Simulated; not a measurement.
# NbGa15N16, PBE +U: a self-consistent calculation at fixed positions

Program: an electronic-structure code (development build), plane waves with its own PAW datasets. The cell is a crystal's, with a point defect. It was generated, and needn't be a real material.

## Input

Lengths are in Å, energies in eV and positions fractional. Keys for the starting density, mixing and convergence are left out.

```yaml
crystal:
  lattice:
    - [6.32853609, 0.0, 0.0]
    - [-3.16426804, 5.48067302, 0.0]
    - [0.0, 0.0, 10.22058578]
  atoms:
    - { symbol: Nb, position: [0.166666667, 0.833333333, 0.0], spin: 2.0 }
    - { symbol: Ga, position: [0.166666667, 0.833333333, 0.5] }
    - { symbol: Ga, position: [0.166666667, 0.333333333, 0.0] }
    - { symbol: Ga, position: [0.166666667, 0.333333333, 0.5] }
    - { symbol: Ga, position: [0.666666667, 0.833333333, 0.0] }
    - { symbol: Ga, position: [0.666666667, 0.833333333, 0.5] }
    - { symbol: Ga, position: [0.666666667, 0.333333333, 0.0] }
    - { symbol: Ga, position: [0.666666667, 0.333333333, 0.5] }
    - { symbol: Ga, position: [0.333333333, 0.666666667, 0.25] }
    - { symbol: Ga, position: [0.333333333, 0.666666667, 0.75] }
    - { symbol: Ga, position: [0.333333333, 0.166666667, 0.25] }
    - { symbol: Ga, position: [0.333333333, 0.166666667, 0.75] }
    - { symbol: Ga, position: [0.833333333, 0.666666667, 0.25] }
    - { symbol: Ga, position: [0.833333333, 0.666666667, 0.75] }
    - { symbol: Ga, position: [0.833333333, 0.166666667, 0.25] }
    - { symbol: Ga, position: [0.833333333, 0.166666667, 0.75] }
    - { symbol: "N", position: [0.166666667, 0.833333333, 0.194658729] }
    - { symbol: "N", position: [0.166666667, 0.833333333, 0.6895] }
    - { symbol: "N", position: [0.166666667, 0.333333333, 0.1895] }
    - { symbol: "N", position: [0.166666667, 0.333333333, 0.6895] }
    - { symbol: "N", position: [0.666666667, 0.833333333, 0.1895] }
    - { symbol: "N", position: [0.666666667, 0.833333333, 0.6895] }
    - { symbol: "N", position: [0.666666667, 0.333333333, 0.1895] }
    - { symbol: "N", position: [0.666666667, 0.333333333, 0.6895] }
    - { symbol: "N", position: [0.333333333, 0.666666667, 0.4395] }
    - { symbol: "N", position: [0.337889532, 0.662110468, 0.9378461] }
    - { symbol: "N", position: [0.333333333, 0.166666667, 0.4395] }
    - { symbol: "N", position: [0.337889532, 0.175779064, 0.9378461] }
    - { symbol: "N", position: [0.833333333, 0.666666667, 0.4395] }
    - { symbol: "N", position: [0.824220936, 0.662110468, 0.9378461] }
    - { symbol: "N", position: [0.833333333, 0.166666667, 0.4395] }
    - { symbol: "N", position: [0.833333333, 0.166666667, 0.9395] }
kpoints:
  mp_grid: { grid: [4, 4, 2], shift: [0.0, 0.0, 0.5] }
magnetization:
  spin_polarized: true
scf:
  occupations: { method: fermi_dirac }
hamiltonian:
  pseudopotentials: { kind: paw }
  xc: pbe
  hubbard:
    projectors: all-electron-ortho-atomic
    sites: [{ species: Nb, l: d, u_eff: 5.44 }]
basis:
  ecutwfc: 420
```

## Result

- Free energy: -67447.9857 eV per cell, -2107.7496 eV per atom (its zero depends on the PAW datasets)
- Energy extrapolated to zero smearing: -67447.9836 eV per cell
- Valence electrons: 288
- k-points at the start of the run: 5
- Spin: collinear

Electrons near each atom are the smooth valence density's integral over a sphere (radii in Å: Nb 1.40, Ga 1.40, N 1.02). The spheres may overlap, only waves up to 11 Å⁻¹ are summed, and the values aren't ionic charges. The spin moments are the program's own, from other spheres that don't overlap.

| Atom | Electrons | Spin moment, μB |
|---|---|---|
| Nb 1 | 12.31 | 0.84 |
| Ga 2 | 13.12 | 0.00 |
| Ga 3 | 13.18 | 0.01 |
| Ga 4 | 13.12 | 0.00 |
| Ga 5 | 13.18 | 0.01 |
| Ga 6 | 13.12 | 0.00 |
| Ga 7 | 13.18 | 0.01 |
| Ga 8 | 13.12 | 0.00 |
| Ga 9 | 13.13 | 0.00 |
| Ga 10 | 13.13 | 0.00 |
| Ga 11 | 13.13 | 0.00 |
| Ga 12 | 13.13 | 0.00 |
| Ga 13 | 13.13 | 0.00 |
| Ga 14 | 13.13 | 0.00 |
| Ga 15 | 13.12 | 0.00 |
| Ga 16 | 13.12 | 0.00 |
| N 17 | 5.17 | 0.01 |
| N 18 | 5.05 | 0.00 |
| N 19 | 5.05 | 0.00 |
| N 20 | 5.05 | 0.00 |
| N 21 | 5.05 | 0.00 |
| N 22 | 5.05 | 0.00 |
| N 23 | 5.05 | 0.00 |
| N 24 | 5.05 | 0.00 |
| N 25 | 5.05 | 0.00 |
| N 26 | 5.17 | -0.01 |
| N 27 | 5.05 | 0.00 |
| N 28 | 5.17 | -0.01 |
| N 29 | 5.05 | 0.00 |
| N 30 | 5.17 | -0.01 |
| N 31 | 5.05 | 0.00 |
| N 32 | 5.05 | 0.00 |

Eigenvalues of the Hubbard occupation matrices (spin up; spin down):

- Nb 1 4d: 0.29 0.29 0.29 0.96 0.96; 0.11 0.11 0.26 0.26 0.26

Long-wave Fourier components of the smooth valence density, as its integral over the cell times exp(-iG·r), in electrons:

| h k l | d, Å | Re | Im |
|---|---|---|---|
| 0 0 1 | 10.221 | -0.52 | 0.10 |
| 0 1 0 | 5.481 | -0.96 | -1.05 |
| 1 0 0 | 5.481 | -0.96 | 1.05 |
| 1 -1 0 | 5.481 | 0.96 | 1.05 |
| 0 0 2 | 5.110 | -1.41 | 0.49 |
| 0 1 1 | 4.830 | -0.94 | -1.58 |
| 0 1 -1 | 4.830 | -1.20 | -1.08 |
| 1 0 1 | 4.830 | -1.20 | 1.08 |
| 1 0 -1 | 4.830 | -0.94 | 1.58 |
| 1 -1 1 | 4.830 | 0.94 | 1.58 |
| 1 -1 -1 | 4.830 | 1.20 | 1.08 |
| 0 1 2 | 3.738 | -1.28 | -2.02 |
| 0 1 -2 | 3.738 | -1.12 | -1.55 |
| 1 0 2 | 3.738 | -1.12 | 1.55 |

This state isn't known to be the ground state.
